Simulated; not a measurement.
# HgC4F6, PBE: a self-consistent calculation at fixed positions

Program: an electronic-structure code (development build), plane waves with its own PAW datasets. The cell is strained, with displaced atoms. It was generated, and needn't be a real material.

## Input

Lengths are in Å, energies in eV and positions fractional. Keys for the starting density, mixing and convergence are left out.

```yaml
crystal:
  lattice:
    - [4.862122, 0.069821, -0.012038]
    - [-1.582258, 5.419185, -0.022703]
    - [-2.12178, -2.378837, 5.583376]
  atoms:
    - { symbol: Hg, position: [0.003959, 0.986965, 0.007522] }
    - { symbol: C, position: [0.203174, 0.131405, 0.810701] }
    - { symbol: C, position: [0.774178, 0.874367, 0.179801] }
    - { symbol: F, position: [0.389932, 0.024236, 0.728195] }
    - { symbol: F, position: [0.602276, 0.994452, 0.264601] }
    - { symbol: C, position: [0.201997, 0.333914, 0.754225] }
    - { symbol: C, position: [0.801802, 0.66908, 0.253164] }
    - { symbol: F, position: [0.324364, 0.410612, 0.620396] }
    - { symbol: F, position: [0.666246, 0.577887, 0.352006] }
    - { symbol: F, position: [0.024177, 0.440619, 0.775595] }
    - { symbol: F, position: [0.967493, 0.53904, 0.221883] }
kpoints:
  mp_grid: { grid: [4, 4, 3], shift: [0.5, 0.5, 0.0] }
magnetization:
  spin_polarized: false
scf:
  occupations: { method: fermi_dirac }
  lower_state_search: "off"
hamiltonian:
  pseudopotentials: { kind: paw }
  xc: pbe
basis:
  ecutwfc: 420
```

## Result

- Free energy: -19657.5079 eV per cell, -1787.0462 eV per atom (its zero depends on the PAW datasets)
- Energy extrapolated to zero smearing: -19657.5079 eV per cell
- Valence electrons: 78
- k-points at the start of the run: 24
- Spin: not polarised

Electrons near each atom are the smooth valence density's integral over a sphere (radii in Å: Hg 1.40, C 1.06, F 0.96). The spheres may overlap, only waves up to 11 Å⁻¹ are summed, and the values aren't ionic charges.

| Atom | Electrons |
|---|---|
| Hg 1 | 18.95 |
| C 2 | 4.85 |
| C 3 | 4.80 |
| F 4 | 6.81 |
| F 5 | 6.82 |
| C 6 | 6.34 |
| C 7 | 6.53 |
| F 8 | 6.90 |
| F 9 | 7.07 |
| F 10 | 7.04 |
| F 11 | 6.96 |

Long-wave Fourier components of the smooth valence density, as its integral over the cell times exp(-iG·r), in electrons:

| h k l | d, Å | Re | Im |
|---|---|---|---|
| 0 0 1 | 5.567 | 11.9 | -1.43 |
| 0 1 0 | 5.005 | 7.66 | -0.65 |
| 0 1 -1 | 4.766 | 2.51 | 1.90 |
| 1 0 -1 | 4.420 | -5.38 | 0.41 |
| 1 0 0 | 4.210 | 15.0 | -0.45 |
| 1 -1 0 | 4.114 | 15.0 | -1.56 |
| 1 -1 -1 | 3.492 | 11.7 | -1.19 |
| 1 1 -1 | 3.159 | 9.18 | 1.09 |
| 0 1 1 | 3.156 | 33.0 | 1.80 |
| 1 -1 1 | 3.151 | 4.75 | -1.18 |
| 1 0 -2 | 3.008 | 15.9 | -0.96 |
| 0 1 -2 | 2.979 | 14.3 | 3.18 |
| 1 0 1 | 2.815 | 40.4 | 1.07 |
| 0 0 2 | 2.783 | -15.9 | -1.89 |

This state isn't known to be the ground state.
